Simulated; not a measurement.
# N8Pd4, a composed functional: a self-consistent calculation at fixed positions

Program: an electronic-structure code (development build), plane waves with its own PAW datasets. The cell is a known structure type with other elements put in, at an estimated volume. It was generated, and needn't be a real material.

## Input

Lengths are in Å, energies in eV and positions fractional. Keys for the starting density, mixing and convergence are left out.

```yaml
crystal:
  lattice:
    - [4.629864, 0.0, 0.0]
    - [0.0, 4.629864, 0.0]
    - [0.0, 0.0, 4.629864]
  atoms:
    - { symbol: "N", position: [0.38, 0.38, 0.38] }
    - { symbol: "N", position: [0.12, 0.62, 0.88] }
    - { symbol: "N", position: [0.88, 0.12, 0.62] }
    - { symbol: "N", position: [0.62, 0.88, 0.12] }
    - { symbol: "N", position: [0.62, 0.62, 0.62] }
    - { symbol: "N", position: [0.88, 0.38, 0.12] }
    - { symbol: "N", position: [0.12, 0.88, 0.38] }
    - { symbol: "N", position: [0.38, 0.12, 0.88] }
    - { symbol: Pd, position: [0.0, 0.0, 0.0] }
    - { symbol: Pd, position: [0.5, 0.0, 0.5] }
    - { symbol: Pd, position: [0.5, 0.5, 0.0] }
    - { symbol: Pd, position: [0.0, 0.5, 0.5] }
kpoints:
  mp_grid: { grid: [4, 4, 4], shift: [0.0, 0.0, 0.0] }
magnetization:
  spin_polarized: false
scf:
  occupations: { method: fermi_dirac }
  lower_state_search: "off"
hamiltonian:
  pseudopotentials: { kind: paw }
  xc:
    exchange: { pbe: { weight: 1.0, kappa: 1.153, mu: 0.1433 } }
    correlation: pbesol
basis:
  ecutwfc: 420
```

## Result

- Free energy: -30727.7870 eV per cell, -2560.6489 eV per atom (its zero depends on the PAW datasets)
- Energy extrapolated to zero smearing: -30727.7867 eV per cell
- Valence electrons: 112
- k-points at the start of the run: 11
- Spin: not polarised

Electrons near each atom are the smooth valence density's integral over a sphere (radii in Å: N 1.02, Pd 1.40). The spheres may overlap, only waves up to 11 Å⁻¹ are summed, and the values aren't ionic charges.

| Atom | Electrons |
|---|---|
| N 1 | 5.00 |
| N 2 | 5.00 |
| N 3 | 5.00 |
| N 4 | 5.00 |
| N 5 | 5.00 |
| N 6 | 5.00 |
| N 7 | 5.00 |
| N 8 | 5.00 |
| Pd 9 | 18.84 |
| Pd 10 | 18.84 |
| Pd 11 | 18.84 |
| Pd 12 | 18.84 |

Long-wave Fourier components of the smooth valence density, as its integral over the cell times exp(-iG·r), in electrons:

| h k l | d, Å | Re | Im |
|---|---|---|---|
| 1 1 1 | 2.673 | 32.4 | 0.00 |
| 1 1 -1 | 2.673 | 32.4 | 0.00 |
| 1 -1 1 | 2.673 | 32.4 | 0.00 |
| 1 -1 -1 | 2.673 | 32.4 | 0.00 |
| 0 0 2 | 2.315 | 36.9 | 0.00 |
| 0 2 0 | 2.315 | 36.9 | 0.00 |
| 2 0 0 | 2.315 | 36.9 | 0.00 |
| 0 2 1 | 2.071 | 11.7 | 0.00 |
| 0 2 -1 | 2.071 | -11.7 | 0.00 |
| 1 0 2 | 2.071 | 11.7 | 0.00 |
| 1 0 -2 | 2.071 | -11.7 | 0.00 |
| 2 1 0 | 2.071 | 11.7 | 0.00 |
| 2 -1 0 | 2.071 | -11.7 | 0.00 |
| 1 1 2 | 1.890 | -7.38 | 0.00 |

This state isn't known to be the ground state.
